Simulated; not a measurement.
# Ag2Ge2Ca, r2SCAN: a self-consistent calculation at fixed positions

Program: an electronic-structure code (development build), plane waves with its own PAW datasets. The cell is strained, with displaced atoms. It was generated, and needn't be a real material.

## Input

Lengths are in Å, energies in eV and positions fractional. Keys for the starting density, mixing and convergence are left out.

```yaml
crystal:
  lattice:
    - [0.050436, 4.163812, -0.004974]
    - [4.338192, 0.050436, -0.012893]
    - [2.210586, 2.113402, -5.430859]
  atoms:
    - { symbol: Ag, position: [0.775049, 0.243103, 0.498745] }
    - { symbol: Ag, position: [0.235306, 0.74192, 0.512987] }
    - { symbol: Ge, position: [0.351158, 0.437022, 0.199805] }
    - { symbol: Ge, position: [0.616575, 0.679243, 0.776842] }
    - { symbol: Ca, position: [0.024805, 0.99149, 0.997906] }
kpoints:
  mp_grid: { grid: [5, 5, 4], shift: [0.5, 0.5, 0.5] }
magnetization:
  spin_polarized: false
scf:
  occupations: { method: fermi_dirac }
  lower_state_search: "off"
hamiltonian:
  pseudopotentials: { kind: paw }
  xc: r2scan
basis:
  ecutwfc: 500
```

## Result

- Free energy: -25636.2487 eV per cell, -5127.2497 eV per atom (its zero depends on the PAW datasets)
- Energy extrapolated to zero smearing: -25636.2284 eV per cell
- Valence electrons: 76
- k-points at the start of the run: 50
- Spin: not polarised

Electrons near each atom are the smooth valence density's integral over a sphere (radii in Å: Ag 1.40, Ge 1.40, Ca 1.40). The spheres may overlap, only waves up to 11 Å⁻¹ are summed, and the values aren't ionic charges.

| Atom | Electrons |
|---|---|
| Ag 1 | 18.26 |
| Ag 2 | 18.23 |
| Ge 3 | 13.20 |
| Ge 4 | 13.31 |
| Ca 5 | 8.44 |

Long-wave Fourier components of the smooth valence density, as its integral over the cell times exp(-iG·r), in electrons:

| h k l | d, Å | Re | Im |
|---|---|---|---|
| 0 0 1 | 5.422 | -19.2 | 1.76 |
| 0 1 1 | 4.035 | -12.5 | 5.90 |
| 0 1 0 | 4.019 | -8.38 | 6.17 |
| 1 0 1 | 3.889 | -14.8 | -4.17 |
| 1 0 0 | 3.884 | -4.43 | -2.69 |
| 1 1 1 | 3.040 | -1.35 | -3.51 |
| 1 -1 0 | 2.968 | -2.34 | 9.49 |
| 0 1 2 | 2.785 | 13.0 | -0.91 |
| 0 1 -1 | 2.769 | 14.6 | -3.56 |
| 1 0 2 | 2.732 | 10.3 | 0.36 |
| 1 0 -1 | 2.726 | 11.3 | -0.60 |
| 0 0 2 | 2.711 | 12.3 | -3.96 |
| 1 1 2 | 2.658 | 36.5 | -2.75 |
| 1 1 0 | 2.645 | 27.2 | -0.06 |

This state isn't known to be the ground state.
